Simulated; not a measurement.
# Li15La5Bi10, LDA: a self-consistent calculation at fixed positions

Program: an electronic-structure code (development build), plane waves with its own PAW datasets. The cell is a slab in vacuum. It was generated, and needn't be a real material.

## Input

Lengths are in Å, energies in eV and positions fractional. Keys for the starting density, mixing and convergence are left out.

```yaml
crystal:
  lattice:
    - [4.781212, 0.0, 0.0]
    - [-0.184235, 7.586184, 0.0]
    - [0.0, 0.0, 36.37065423]
  atoms:
    - { symbol: Li, position: [0.235112, 0.653726, 0.31119519] }
    - { symbol: Li, position: [0.691576, 0.646282, 0.42351062] }
    - { symbol: Li, position: [0.160945, 0.659316, 0.53924023] }
    - { symbol: Li, position: [0.643334, 0.659411, 0.65298771] }
    - { symbol: Li, position: [0.113439, 0.663659, 0.76538812] }
    - { symbol: Li, position: [0.252683, 0.351977, 0.2337049] }
    - { symbol: Li, position: [0.707794, 0.356904, 0.34758207] }
    - { symbol: Li, position: [0.185331, 0.359127, 0.46287965] }
    - { symbol: Li, position: [0.655459, 0.369473, 0.5771495] }
    - { symbol: Li, position: [0.122916, 0.369838, 0.69057765] }
    - { symbol: Li, position: [0.739096, 0.499924, 0.27255335] }
    - { symbol: Li, position: [0.193579, 0.508737, 0.38472925] }
    - { symbol: Li, position: [0.68136, 0.515044, 0.49971735] }
    - { symbol: Li, position: [0.144977, 0.511827, 0.61468488] }
    - { symbol: Li, position: [0.60606, 0.512754, 0.72801464] }
    - { symbol: La, position: [0.741669, 0.99759, 0.2721902] }
    - { symbol: La, position: [0.202035, 0.00179, 0.3869189] }
    - { symbol: La, position: [0.680515, 0.008073, 0.50020215] }
    - { symbol: La, position: [0.140744, 0.011984, 0.61444069] }
    - { symbol: La, position: [0.617267, 0.014721, 0.72705756] }
    - { symbol: Bi, position: [0.2334, 0.256279, 0.31031056] }
    - { symbol: Bi, position: [0.685913, 0.262106, 0.42356608] }
    - { symbol: Bi, position: [0.16733, 0.270553, 0.538971] }
    - { symbol: Bi, position: [0.637295, 0.266645, 0.65131327] }
    - { symbol: Bi, position: [0.093652, 0.276554, 0.7662951] }
    - { symbol: Bi, position: [0.253472, 0.75138, 0.23441153] }
    - { symbol: Bi, position: [0.712346, 0.745482, 0.35006958] }
    - { symbol: Bi, position: [0.197041, 0.755789, 0.46214083] }
    - { symbol: Bi, position: [0.648307, 0.753064, 0.57644376] }
    - { symbol: Bi, position: [0.128204, 0.756043, 0.69168231] }
kpoints:
  mp_grid: { grid: [4, 3, 1], shift: [0.5, 0.5, 0.0] }
magnetization:
  spin_polarized: false
scf:
  occupations: { method: fermi_dirac, width: 0.0113 }
  lower_state_search: "off"
hamiltonian:
  pseudopotentials: { kind: paw }
  xc: lda
efield:
  axis: 3
  dipole_correction: true
  amplitude: -0.239
basis:
  ecutwfc: 420
```

## Result

- Free energy: -154282.4459 eV per cell, -5142.7482 eV per atom (its zero depends on the PAW datasets)
- Energy extrapolated to zero smearing: -154282.4459 eV per cell
- Valence electrons: 250
- k-points at the start of the run: 6
- Spin: not polarised

Electrons near each atom are the smooth valence density's integral over a sphere (radii in Å: Li 1.40, La 1.40, Bi 1.40). The spheres may overlap, only waves up to 11 Å⁻¹ are summed, and the values aren't ionic charges.

| Atom | Electrons |
|---|---|
| Li 1 | 2.68 |
| Li 2 | 2.70 |
| Li 3 | 2.69 |
| Li 4 | 2.67 |
| Li 5 | 2.48 |
| Li 6 | 2.41 |
| Li 7 | 2.70 |
| Li 8 | 2.66 |
| Li 9 | 2.70 |
| Li 10 | 2.69 |
| Li 11 | 2.43 |
| Li 12 | 2.47 |
| Li 13 | 2.46 |
| Li 14 | 2.47 |
| Li 15 | 2.46 |
| La 16 | 8.15 |
| La 17 | 8.15 |
| La 18 | 8.14 |
| La 19 | 8.14 |
| La 20 | 8.14 |
| Bi 21 | 13.01 |
| Bi 22 | 13.02 |
| Bi 23 | 13.01 |
| Bi 24 | 13.02 |
| Bi 25 | 12.91 |
| Bi 26 | 12.91 |
| Bi 27 | 13.03 |
| Bi 28 | 13.02 |
| Bi 29 | 13.02 |
| Bi 30 | 13.03 |

Long-wave Fourier components of the smooth valence density, as its integral over the cell times exp(-iG·r), in electrons:

| h k l | d, Å | Re | Im |
|---|---|---|---|
| 0 0 1 | 36.371 | -136 | 0.46 |
| 0 0 2 | 18.185 | -29.0 | 0.19 |
| 0 0 3 | 12.124 | 35.5 | -0.70 |
| 0 0 4 | 9.093 | 23.6 | 0.17 |
| 0 1 0 | 7.586 | 10.1 | 0.15 |
| 0 1 1 | 7.426 | 9.51 | -2.20 |
| 0 1 -1 | 7.426 | -22.1 | 2.05 |
| 0 0 5 | 7.274 | -9.90 | 0.66 |
| 0 1 2 | 7.001 | 5.00 | -0.22 |
| 0 1 -2 | 7.001 | -7.13 | 0.26 |
| 0 1 3 | 6.431 | -9.37 | 0.88 |
| 0 1 -3 | 6.431 | 15.3 | -1.58 |
| 0 0 6 | 6.062 | -18.6 | -1.05 |
| 0 1 4 | 5.825 | -11.9 | 2.69 |

This state isn't known to be the ground state.
